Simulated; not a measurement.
# K2H2F4Pd4Pb2Bi2, RPBE: a self-consistent calculation at fixed positions

Program: an electronic-structure code (development build), plane waves with its own PAW datasets. The cell is a stack of two films. It was generated, and needn't be a real material.

## Input

Lengths are in Å, energies in eV and positions fractional. Keys for the starting density, mixing and convergence are left out.

```yaml
crystal:
  lattice:
    - [5.537164, 0.000454, 0.012999]
    - [-0.97272, -5.437715, 0.012003]
    - [0.025107, -0.02803, 10.693879]
  atoms:
    - { symbol: K, position: [0.243014, 0.441476, 0.230247] }
    - { symbol: K, position: [0.740311, 0.940747, 0.228114] }
    - { symbol: H, position: [0.486594, 0.189404, 0.04997] }
    - { symbol: H, position: [0.996149, 0.687236, 0.050054] }
    - { symbol: F, position: [0.487511, 0.185514, 0.149628] }
    - { symbol: F, position: [0.858014, 0.82693, 0.050285] }
    - { symbol: F, position: [0.989824, 0.689423, 0.308277] }
    - { symbol: F, position: [0.136251, 0.549368, 0.049798] }
    - { symbol: Pd, position: [0.866594, 0.304807, 0.502285] }
    - { symbol: Pd, position: [0.454105, 0.890455, 0.507351] }
    - { symbol: Pd, position: [0.403264, 0.35027, 0.85685] }
    - { symbol: Pd, position: [0.914445, 0.844975, 0.856493] }
    - { symbol: Pb, position: [0.889055, 0.333455, 0.789689] }
    - { symbol: Pb, position: [0.407729, 0.843084, 0.801891] }
    - { symbol: Bi, position: [0.930199, 0.824282, 0.563474] }
    - { symbol: Bi, position: [0.379862, 0.368431, 0.564489] }
kpoints:
  mp_grid: { grid: [4, 4, 2], shift: [0.0, 0.0, 0.0] }
magnetization:
  spin_polarized: false
scf:
  occupations: { method: fermi_dirac }
  lower_state_search: "off"
hamiltonian:
  pseudopotentials: { kind: paw }
  xc: rpbe
basis:
  ecutwfc: 420
```

## Result

- Free energy: -82949.8108 eV per cell, -5184.3632 eV per atom (its zero depends on the PAW datasets)
- Energy extrapolated to zero smearing: -82949.7306 eV per cell
- Valence electrons: 178
- k-points at the start of the run: 20
- Spin: not polarised

Electrons near each atom are the smooth valence density's integral over a sphere (radii in Å: K 1.40, H 0.66, F 0.96, Pd 1.40, Pb 1.40, Bi 1.40). The spheres may overlap, only waves up to 11 Å⁻¹ are summed, and the values aren't ionic charges.

| Atom | Electrons |
|---|---|
| K 1 | 8.08 |
| K 2 | 8.07 |
| H 3 | 0.78 |
| H 4 | 0.82 |
| F 5 | 6.79 |
| F 6 | 6.81 |
| F 7 | 6.70 |
| F 8 | 6.77 |
| Pd 9 | 17.21 |
| Pd 10 | 17.23 |
| Pd 11 | 17.20 |
| Pd 12 | 17.28 |
| Pb 13 | 12.00 |
| Pb 14 | 12.01 |
| Bi 15 | 12.77 |
| Bi 16 | 12.82 |

Long-wave Fourier components of the smooth valence density, as its integral over the cell times exp(-iG·r), in electrons:

| h k l | d, Å | Re | Im |
|---|---|---|---|
| 0 0 1 | 10.694 | -13.0 | 31.0 |
| 1 0 0 | 5.450 | 5.79 | 4.16 |
| 0 1 0 | 5.438 | 1.07 | 5.00 |
| 0 0 2 | 5.347 | 12.8 | 9.33 |
| 1 0 1 | 4.867 | 4.54 | -8.58 |
| 0 1 1 | 4.857 | -1.72 | 6.08 |
| 1 0 -1 | 4.845 | 2.90 | -1.99 |
| 0 1 -1 | 4.837 | -7.28 | 4.57 |
| 1 -1 0 | 4.241 | 0.89 | 1.38 |
| 1 -1 1 | 3.943 | 26.1 | 1.24 |
| 1 -1 -1 | 3.942 | 14.9 | -16.9 |
| 1 0 2 | 3.828 | -0.78 | 7.67 |
| 0 1 2 | 3.822 | -1.33 | -0.03 |
| 1 0 -2 | 3.806 | 2.05 | -0.76 |

This state isn't known to be the ground state.
